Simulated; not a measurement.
# Fe2S2, PBE: a self-consistent calculation at fixed positions

Program: an electronic-structure code (development build), plane waves with its own PAW datasets. The cell is a known structure type with other elements put in, at an estimated volume. It was generated, and needn't be a real material.

## Input

Lengths are in Å, energies in eV and positions fractional. Keys for the starting density, mixing and convergence are left out.

```yaml
crystal:
  lattice:
    - [0.0, 2.567745, 2.567745]
    - [5.13549, 0.0, 5.13549]
    - [2.567745, 2.567745, 0.0]
  atoms:
    - { symbol: Fe, position: [0.0, 0.0, 0.0], spin: 3.06, spin_axis: [0.0, 0.0, 1.0] }
    - { symbol: S, position: [0.5, 0.25, 0.5] }
    - { symbol: Fe, position: [0.0, 0.5, 0.0], spin: 3.06, spin_axis: [0.82495, 0.0, -0.5652] }
    - { symbol: S, position: [0.5, 0.75, 0.5] }
kpoints:
  mp_grid: { grid: [6, 3, 6], shift: [0.0, 0.0, 0.0] }
magnetization:
  noncollinear: true
  spin_orbit: false
scf:
  occupations: { method: fermi_dirac }
hamiltonian:
  pseudopotentials: { kind: paw }
  xc: pbe
basis:
  ecutwfc: 420
```

## Result

The moments were held by a constraint that the input above leaves out: spin_locking {"lock_directions": true}.

- Free energy: -10765.4508 eV per cell, -2691.3627 eV per atom (its zero depends on the PAW datasets)
- Energy extrapolated to zero smearing: -10765.3630 eV per cell
- Valence electrons: 44
- k-points at the start of the run: 108 (the crystal's symmetry wasn't imposed)
- Spin: spinor wavefunctions
- Total spin moment of the cell: about (2.9, 0.0, 1.5) μB

Electrons near each atom are the smooth valence density's integral over a sphere (radii in Å: Fe 1.40, S 1.32). The spheres may overlap, only waves up to 11 Å⁻¹ are summed, and the values aren't ionic charges. The spin moments are the program's own, under a smooth weight round each atom that overlaps its neighbours', so an atom can show some of a neighbour's spin and they needn't add up to the total.

| Atom | Electrons | Spin moment (x, y, z), μB |
|---|---|---|
| Fe 1 | 15.11 | 0.00, 0.00, 3.10 |
| S 2 | 5.39 | 0.08, 0.00, 0.04 |
| Fe 3 | 15.11 | 2.56, 0.00, -1.75 |
| S 4 | 5.39 | 0.08, 0.00, 0.04 |

Long-wave Fourier components of the smooth valence density, as the integral over the cell of the density times exp(-iG·r), in electrons:

| h k l | d, Å | Re | Im |
|---|---|---|---|
| 0 0 1 | 2.965 | 17.4 | 0.00 |
| 0 2 0 | 2.965 | 17.4 | 0.00 |
| 1 0 0 | 2.965 | 17.4 | 0.00 |
| 1 2 1 | 2.965 | 17.4 | 0.00 |
| 0 2 1 | 2.568 | 24.4 | 0.00 |
| 1 0 1 | 2.568 | 24.4 | 0.00 |
| 1 2 0 | 2.568 | 24.4 | 0.00 |
| 0 2 -1 | 1.816 | 16.2 | 0.00 |
| 1 0 -1 | 1.816 | 16.2 | 0.00 |
| 1 2 2 | 1.816 | 16.2 | 0.00 |
| 1 -2 0 | 1.816 | 16.2 | 0.00 |
| 1 4 1 | 1.816 | 16.2 | 0.00 |
| 2 2 1 | 1.816 | 16.2 | 0.00 |
| 0 2 2 | 1.548 | 12.5 | 0.00 |
